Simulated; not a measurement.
# Bi4La2Au2, r2SCAN: a self-consistent calculation at fixed positions

Program: an electronic-structure code (development build), plane waves with its own PAW datasets. The cell matches entry 1561799 of the Crystallography Open Database, at 1.008 times its volume per atom.

## Input

Lengths are in Å, energies in eV and positions fractional. Keys for the starting density, mixing and convergence are left out.

```yaml
crystal:
  lattice:
    - [4.636052, 0.0, 0.0]
    - [0.0, 4.636052, 0.0]
    - [0.0, 0.0, 9.964052]
  atoms:
    - { symbol: Bi, position: [0.25, 0.25, 0.818] }
    - { symbol: Bi, position: [0.75, 0.75, 0.182] }
    - { symbol: La, position: [0.75, 0.75, 0.7622] }
    - { symbol: La, position: [0.25, 0.25, 0.2378] }
    - { symbol: Bi, position: [0.75, 0.25, 0.5] }
    - { symbol: Bi, position: [0.25, 0.75, 0.5] }
    - { symbol: Au, position: [0.75, 0.25, 0.0] }
    - { symbol: Au, position: [0.25, 0.75, 0.0] }
kpoints:
  mp_grid: { grid: [4, 4, 2], shift: [0.0, 0.0, 0.5] }
magnetization:
  spin_polarized: false
scf:
  occupations: { method: fermi_dirac }
  lower_state_search: "off"
hamiltonian:
  pseudopotentials: { kind: paw }
  xc: r2scan
basis:
  ecutwfc: 500
```

## Result

- Free energy: -88506.2919 eV per cell, -11063.2865 eV per atom (its zero depends on the PAW datasets)
- Energy extrapolated to zero smearing: -88506.2417 eV per cell
- Valence electrons: 120
- k-points at the start of the run: 6
- Spin: not polarised

Electrons near each atom are the smooth valence density's integral over a sphere (radii in Å: Bi 1.40, La 1.40, Au 1.40). The spheres may overlap, only waves up to 11 Å⁻¹ are summed, and the values aren't ionic charges.

| Atom | Electrons |
|---|---|
| Bi 1 | 12.96 |
| Bi 2 | 12.96 |
| La 3 | 8.20 |
| La 4 | 8.20 |
| Bi 5 | 12.90 |
| Bi 6 | 12.90 |
| Au 7 | 17.92 |
| Au 8 | 17.92 |

Long-wave Fourier components of the smooth valence density, as its integral over the cell times exp(-iG·r), in electrons:

| h k l | d, Å | Re | Im |
|---|---|---|---|
| 0 0 1 | 9.964 | 21.3 | 0.00 |
| 0 0 2 | 4.982 | 25.3 | 0.00 |
| 0 1 1 | 4.203 | 6.80 | 0.00 |
| 0 1 -1 | 4.203 | -6.80 | 0.00 |
| 1 0 1 | 4.203 | 6.80 | 0.00 |
| 1 0 -1 | 4.203 | -6.80 | 0.00 |
| 0 1 2 | 3.394 | 12.0 | 0.00 |
| 0 1 -2 | 3.394 | -12.0 | 0.00 |
| 1 0 2 | 3.394 | 12.0 | 0.00 |
| 1 0 -2 | 3.394 | -12.0 | 0.00 |
| 0 0 3 | 3.321 | -10.9 | 0.00 |
| 1 1 0 | 3.278 | 16.3 | 0.00 |
| 1 -1 0 | 3.278 | -16.3 | 0.00 |
| 1 1 1 | 3.114 | 0.36 | 0.00 |

This state isn't known to be the ground state.
